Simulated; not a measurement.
# C2NH7, r2SCAN: a self-consistent calculation at fixed positions

Program: an electronic-structure code (development build), plane waves with its own PAW datasets. The system is an isolated atom, molecule or cluster in a periodic box.

## Input

Lengths are in Å, energies in eV and positions fractional. Keys for the starting density, mixing and convergence are left out.

```yaml
crystal:
  lattice:
    - [13.75211, 0.0, 0.0]
    - [0.0, 14.394906, 0.0]
    - [0.0, 0.0, 15.488616]
  atoms:
    - { symbol: C, position: [0.506903795, 0.513665533, 0.419404629] }
    - { symbol: C, position: [0.51066951, 0.479177907, 0.506118953] }
    - { symbol: "N", position: [0.442190137, 0.533540573, 0.569471798] }
    - { symbol: H, position: [0.525847713, 0.450931506, 0.381191987] }
    - { symbol: H, position: [0.554232468, 0.567825988, 0.412807046] }
    - { symbol: H, position: [0.429325862, 0.536555528, 0.405710556] }
    - { symbol: H, position: [0.570674138, 0.474407207, 0.529243333] }
    - { symbol: H, position: [0.484443007, 0.410154554, 0.514475921] }
    - { symbol: H, position: [0.452357377, 0.500419834, 0.618808013] }
    - { symbol: H, position: [0.484601064, 0.589845446, 0.579006418] }
kpoints:
  mp_grid: { grid: [1, 1, 1], shift: [0.0, 0.0, 0.0] }
magnetization:
  spin_polarized: false
scf:
  occupations: { method: fermi_dirac }
  lower_state_search: "off"
hamiltonian:
  pseudopotentials: { kind: paw }
  xc: r2scan
basis:
  ecutwfc: 500
```

## Result

- Free energy: -999.5592 eV per cell, -99.9559 eV per atom (its zero depends on the PAW datasets)
- Energy extrapolated to zero smearing: -999.5592 eV per cell
- Valence electrons: 20
- k-points at the start of the run: 1
- Spin: not polarised

Electrons near each atom are the smooth valence density's integral over a sphere (radii in Å: C 1.06, N 1.02, H 0.66). The spheres may overlap, only waves up to 11 Å⁻¹ are summed, and the values aren't ionic charges.

| Atom | Electrons |
|---|---|
| C 1 | 4.79 |
| C 2 | 4.97 |
| N 3 | 5.49 |
| H 4 | 0.86 |
| H 5 | 0.98 |
| H 6 | 0.82 |
| H 7 | 1.18 |
| H 8 | 0.93 |
| H 9 | 1.21 |
| H 10 | 1.00 |

Long-wave Fourier components of the smooth valence density, as its integral over the cell times exp(-iG·r), in electrons:

| h k l | d, Å | Re | Im |
|---|---|---|---|
| 0 0 1 | 15.489 | -17.7 | -0.01 |
| 0 1 0 | 14.395 | -19.0 | 1.07 |
| 1 0 0 | 13.752 | -18.9 | -1.46 |
| 0 1 1 | 10.544 | 16.5 | -0.79 |
| 0 1 -1 | 10.544 | 17.1 | -0.87 |
| 1 0 1 | 10.284 | 17.8 | 1.35 |
| 1 0 -1 | 10.284 | 15.7 | 1.11 |
| 1 1 0 | 9.944 | 18.4 | 0.44 |
| 1 -1 0 | 9.944 | 17.4 | 2.32 |
| 1 1 1 | 8.368 | -17.1 | -0.39 |
| 1 1 -1 | 8.368 | -15.6 | -0.49 |
| 1 -1 1 | 8.368 | -16.7 | -2.23 |
| 1 -1 -1 | 8.368 | -14.2 | -1.55 |
| 0 0 2 | 7.744 | 12.0 | -0.36 |

This state isn't known to be the ground state.
